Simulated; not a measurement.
# AlPt, PBEsol: a self-consistent calculation at fixed positions

Program: an electronic-structure code (development build), plane waves with its own PAW datasets. The cell is a known structure type with other elements put in, then strained and with its atoms displaced. It was generated, and needn't be a real material.

## Input

Lengths are in Å, energies in eV and positions fractional. Keys for the starting density, mixing and convergence are left out.

```yaml
crystal:
  lattice:
    - [-0.026186, 2.349421, 2.370184]
    - [2.379273, -0.028676, 2.372673]
    - [2.372016, 2.344653, -0.021419]
  atoms:
    - { symbol: Al, position: [0.998514, 0.9825, 0.987851] }
    - { symbol: Pt, position: [0.516248, 0.516115, 0.485147] }
kpoints:
  mp_grid: { grid: [6, 6, 7], shift: [0.5, 0.5, 0.0] }
magnetization:
  spin_polarized: false
scf:
  occupations: { method: gaussian, width: 0.0304 }
  lower_state_search: "off"
hamiltonian:
  pseudopotentials: { kind: paw }
  xc: pbesol
basis:
  ecutwfc: 420
```

## Result

- Free energy: -12908.6319 eV per cell, -6454.3159 eV per atom (its zero depends on the PAW datasets)
- Energy extrapolated to zero smearing: -12908.6316 eV per cell
- Valence electrons: 21
- k-points at the start of the run: 126
- Spin: not polarised

Electrons near each atom are the smooth valence density's integral over a sphere (radii in Å: Al 1.40, Pt 1.40). The spheres may overlap, only waves up to 11 Å⁻¹ are summed, and the values aren't ionic charges.

| Atom | Electrons |
|---|---|
| Al 1 | 3.26 |
| Pt 2 | 17.56 |

Long-wave Fourier components of the smooth valence density, as its integral over the cell times exp(-iG·r), in electrons:

| h k l | d, Å | Re | Im |
|---|---|---|---|
| 0 1 0 | 2.760 | -9.63 | 1.09 |
| 1 0 0 | 2.756 | -9.62 | 1.05 |
| 0 0 1 | 2.748 | -9.60 | -0.91 |
| 1 1 1 | 2.716 | -9.49 | 1.20 |
| 0 1 1 | 2.389 | 8.45 | -0.05 |
| 1 1 0 | 2.382 | 8.24 | -1.67 |
| 1 0 1 | 2.361 | 8.29 | -0.07 |
| 1 0 -1 | 1.693 | 4.29 | -0.87 |
| 1 -1 0 | 1.691 | 4.36 | 0.01 |
| 0 1 -1 | 1.685 | 4.24 | -0.87 |
| 1 2 1 | 1.680 | 4.20 | -0.97 |
| 2 1 1 | 1.668 | 4.12 | -0.95 |
| 1 1 2 | 1.667 | 4.22 | -0.11 |
| 1 -1 -1 | 1.446 | -3.07 | 0.34 |

This state isn't known to be the ground state.
